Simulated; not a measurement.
# Na4O8Ga4, a composed functional: a self-consistent calculation at fixed positions

Program: an electronic-structure code (development build), plane waves with its own PAW datasets. The cell is strained, with displaced atoms. It was generated, and needn't be a real material.

## Input

Lengths are in Å, energies in eV and positions fractional. Keys for the starting density, mixing and convergence are left out.

```yaml
crystal:
  lattice:
    - [5.49972, -0.039119, 0.000797]
    - [-0.051271, 6.954369, 0.045334]
    - [0.000768, 0.033331, 5.367501]
  atoms:
    - { symbol: Na, position: [0.557221, 0.87969, 0.020126] }
    - { symbol: Na, position: [0.450672, 0.093215, 0.493979] }
    - { symbol: Na, position: [0.971585, 0.397348, 0.506609] }
    - { symbol: Na, position: [0.076699, 0.626169, 0.025891] }
    - { symbol: O, position: [0.373795, 0.169631, 0.112373] }
    - { symbol: O, position: [0.606745, 0.84397, 0.578795] }
    - { symbol: O, position: [0.100353, 0.678096, 0.546543] }
    - { symbol: O, position: [0.848317, 0.336623, 0.108986] }
    - { symbol: O, position: [0.918595, 0.913156, 0.139667] }
    - { symbol: O, position: [0.00616, 0.082501, 0.642641] }
    - { symbol: O, position: [0.534735, 0.410811, 0.696548] }
    - { symbol: O, position: [0.466772, 0.626148, 0.157753] }
    - { symbol: Ga, position: [0.082314, 0.128293, 0.960218] }
    - { symbol: Ga, position: [0.952591, 0.85583, 0.51753] }
    - { symbol: Ga, position: [0.42573, 0.613794, 0.482763] }
    - { symbol: Ga, position: [0.563707, 0.351745, 0.017187] }
kpoints:
  mp_grid: { grid: [4, 3, 4], shift: [0.0, 0.0, 0.5] }
magnetization:
  spin_polarized: false
scf:
  occupations: { method: fermi_dirac, width: 0.1313 }
  lower_state_search: "off"
hamiltonian:
  pseudopotentials: { kind: paw }
  xc: { exchange: r2scan, correlation: pbesol }
basis:
  ecutwfc: 500
```

## Result

- Free energy: -25710.1244 eV per cell, -1606.8828 eV per atom (its zero depends on the PAW datasets)
- Energy extrapolated to zero smearing: -25710.1244 eV per cell
- Valence electrons: 136
- k-points at the start of the run: 24
- Spin: not polarised

Electrons near each atom are the smooth valence density's integral over a sphere (radii in Å: Na 1.40, O 0.95, Ga 1.40). The spheres may overlap, only waves up to 11 Å⁻¹ are summed, and the values aren't ionic charges.

| Atom | Electrons |
|---|---|
| Na 1 | 8.79 |
| Na 2 | 8.64 |
| Na 3 | 8.51 |
| Na 4 | 8.42 |
| O 5 | 5.89 |
| O 6 | 5.77 |
| O 7 | 6.10 |
| O 8 | 5.86 |
| O 9 | 5.71 |
| O 10 | 5.86 |
| O 11 | 5.78 |
| O 12 | 5.80 |
| Ga 13 | 12.96 |
| Ga 14 | 14.53 |
| Ga 15 | 13.18 |
| Ga 16 | 14.23 |

Long-wave Fourier components of the smooth valence density, as the integral over the cell of the density times exp(-iG·r), in electrons:

| h k l | d, Å | Re | Im |
|---|---|---|---|
| 0 1 0 | 6.953 | 1.59 | 2.38 |
| 1 0 0 | 5.499 | -1.11 | -1.22 |
| 0 0 1 | 5.367 | -0.77 | -3.07 |
| 1 -1 0 | 4.344 | 12.0 | -0.24 |
| 1 1 0 | 4.283 | 13.5 | 3.98 |
| 0 1 1 | 4.275 | 4.06 | -17.2 |
| 0 1 -1 | 4.223 | -1.96 | -23.9 |
| 1 0 1 | 3.842 | -4.04 | 7.36 |
| 1 0 -1 | 3.840 | -4.50 | -3.01 |
| 0 2 0 | 3.477 | -2.16 | 0.21 |
| 1 -1 -1 | 3.389 | 2.22 | -12.7 |
| 1 -1 1 | 3.364 | 2.95 | -1.24 |
| 1 1 1 | 3.361 | 3.23 | -4.45 |
| 1 1 -1 | 3.335 | 0.40 | -9.26 |

This state isn't known to be the ground state.
